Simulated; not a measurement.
# Se2K3NaO8, a composed functional: a self-consistent calculation at fixed positions

Program: an electronic-structure code (development build), plane waves with its own PAW datasets. The cell is strained, with displaced atoms. It was generated, and needn't be a real material.

## Input

Lengths are in Å, energies in eV and positions fractional. Keys for the starting density, mixing and convergence are left out.

```yaml
crystal:
  lattice:
    - [6.010581, 0.016571, 0.027225]
    - [-2.99094, 5.231306, -0.034826]
    - [0.034813, -0.031321, 7.635456]
  atoms:
    - { symbol: Se, position: [0.335352, 0.669138, 0.277583] }
    - { symbol: Se, position: [0.670738, 0.339265, 0.725296] }
    - { symbol: K, position: [0.334222, 0.667948, 0.823442] }
    - { symbol: K, position: [0.669291, 0.336743, 0.176117] }
    - { symbol: K, position: [0.994985, 0.991613, 0.495315] }
    - { symbol: Na, position: [0.999985, 0.000665, 0.002719] }
    - { symbol: O, position: [0.325599, 0.667478, 0.490223] }
    - { symbol: O, position: [0.656299, 0.323977, 0.512751] }
    - { symbol: O, position: [0.188972, 0.372369, 0.191002] }
    - { symbol: O, position: [0.626915, 0.812762, 0.19961] }
    - { symbol: O, position: [0.182568, 0.823622, 0.198249] }
    - { symbol: O, position: [0.354391, 0.175395, 0.803889] }
    - { symbol: O, position: [0.80847, 0.629196, 0.800846] }
    - { symbol: O, position: [0.809734, 0.183163, 0.808564] }
kpoints:
  mp_grid: { grid: [4, 4, 3], shift: [0.0, 0.0, 0.0] }
magnetization:
  spin_polarized: false
scf:
  occupations: { method: tetrahedron }
  lower_state_search: "off"
hamiltonian:
  pseudopotentials: { kind: paw }
  xc: { exchange: r2scan, correlation: pbe }
basis:
  ecutwfc: 500
```

## Result

- Free energy: -21620.8350 eV per cell, -1544.3454 eV per atom (its zero depends on the PAW datasets)
- Valence electrons: 116
- k-points at the start of the run: 26
- Spin: not polarised

Electrons near each atom are the smooth valence density's integral over a sphere (radii in Å: Se 1.40, K 1.40, Na 1.40, O 0.95). The spheres may overlap, only waves up to 11 Å⁻¹ are summed, and the values aren't ionic charges.

| Atom | Electrons |
|---|---|
| Se 1 | 18.04 |
| Se 2 | 18.03 |
| K 3 | 7.82 |
| K 4 | 7.82 |
| K 5 | 7.80 |
| Na 6 | 8.25 |
| O 7 | 5.83 |
| O 8 | 5.83 |
| O 9 | 5.78 |
| O 10 | 5.84 |
| O 11 | 5.75 |
| O 12 | 5.71 |
| O 13 | 5.85 |
| O 14 | 5.79 |

Long-wave Fourier components of the smooth valence density, as its integral over the cell times exp(-iG·r), in electrons:

| h k l | d, Å | Re | Im |
|---|---|---|---|
| 0 0 1 | 7.635 | 2.76 | -0.23 |
| 0 1 0 | 5.239 | -9.43 | 0.71 |
| 1 0 0 | 5.226 | -9.89 | -0.15 |
| 1 -1 0 | 5.201 | -9.41 | -0.63 |
| 0 1 -1 | 4.337 | -17.3 | -0.24 |
| 1 -1 1 | 4.323 | 29.0 | 0.17 |
| 1 0 1 | 4.320 | -17.0 | 0.07 |
| 1 0 -1 | 4.305 | 29.0 | 0.06 |
| 0 1 1 | 4.304 | 28.6 | -1.61 |
| 1 -1 -1 | 4.275 | -16.7 | 0.55 |
| 0 0 2 | 3.817 | -30.2 | 0.42 |
| 0 1 -2 | 3.098 | 27.9 | -1.46 |
| 1 -1 2 | 3.095 | 10.8 | -0.01 |
| 1 0 2 | 3.088 | 27.3 | -0.56 |

This state isn't known to be the ground state.
